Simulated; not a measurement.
# V2, PBE: a self-consistent calculation at fixed positions

Program: an electronic-structure code (development build), plane waves with its own PAW datasets. The cell is a crystal's, with a point defect. It was generated, and needn't be a real material.

## Input

Lengths are in Å, energies in eV and positions fractional. Keys for the starting density, mixing and convergence are left out.

```yaml
crystal:
  lattice:
    - [2.470211, 4.396969, 0.121071]
    - [-2.316341, 4.308131, 0.045982]
    - [0.07161, 0.09198, 4.724741]
  atoms:
    - { symbol: V, position: [0.317452, 0.378942, 0.52169] }
    - { symbol: V, position: [0.630342, 0.703031, 0.482009] }
kpoints:
  mp_grid: { grid: [4, 4, 4], shift: [0.5, 0.0, 0.5] }
magnetization:
  spin_polarized: false
scf:
  occupations: { method: fermi_dirac }
  lower_state_search: "off"
hamiltonian:
  pseudopotentials: { kind: paw }
  xc: pbe
basis:
  ecutwfc: 420
```

## Result

- Free energy: -5816.5219 eV per cell, -2908.2609 eV per atom (its zero depends on the PAW datasets)
- Energy extrapolated to zero smearing: -5816.3408 eV per cell
- Valence electrons: 26
- k-points at the start of the run: 32
- Spin: not polarised

Electrons near each atom are the smooth valence density's integral over a sphere (radii in Å: V 1.40). The spheres may overlap, only waves up to 11 Å⁻¹ are summed, and the values aren't ionic charges.

| Atom | Electrons |
|---|---|
| V 1 | 11.63 |
| V 2 | 11.63 |

Long-wave Fourier components of the smooth valence density, as its integral over the cell times exp(-iG·r), in electrons:

| h k l | d, Å | Re | Im |
|---|---|---|---|
| 0 0 1 | 4.721 | -20.9 | 0.24 |
| 1 1 0 | 4.348 | -8.38 | 0.79 |
| 1 0 0 | 4.255 | -11.0 | -1.82 |
| 0 1 0 | 4.130 | -9.97 | 2.63 |
| 1 1 1 | 3.260 | 5.36 | -0.57 |
| 1 0 1 | 3.234 | 11.3 | 1.74 |
| 1 1 -1 | 3.139 | 9.04 | -0.74 |
| 0 1 -1 | 3.120 | 6.96 | -1.75 |
| 0 1 1 | 3.096 | 10.3 | -2.83 |
| 1 0 -1 | 3.092 | 7.60 | 1.35 |
| 2 1 0 | 2.519 | 14.0 | 0.99 |
| 1 2 0 | 2.441 | 12.9 | -4.71 |
| 1 -1 0 | 2.391 | 12.5 | 5.61 |
| 0 0 2 | 2.360 | 13.8 | -0.32 |

This state isn't known to be the ground state.
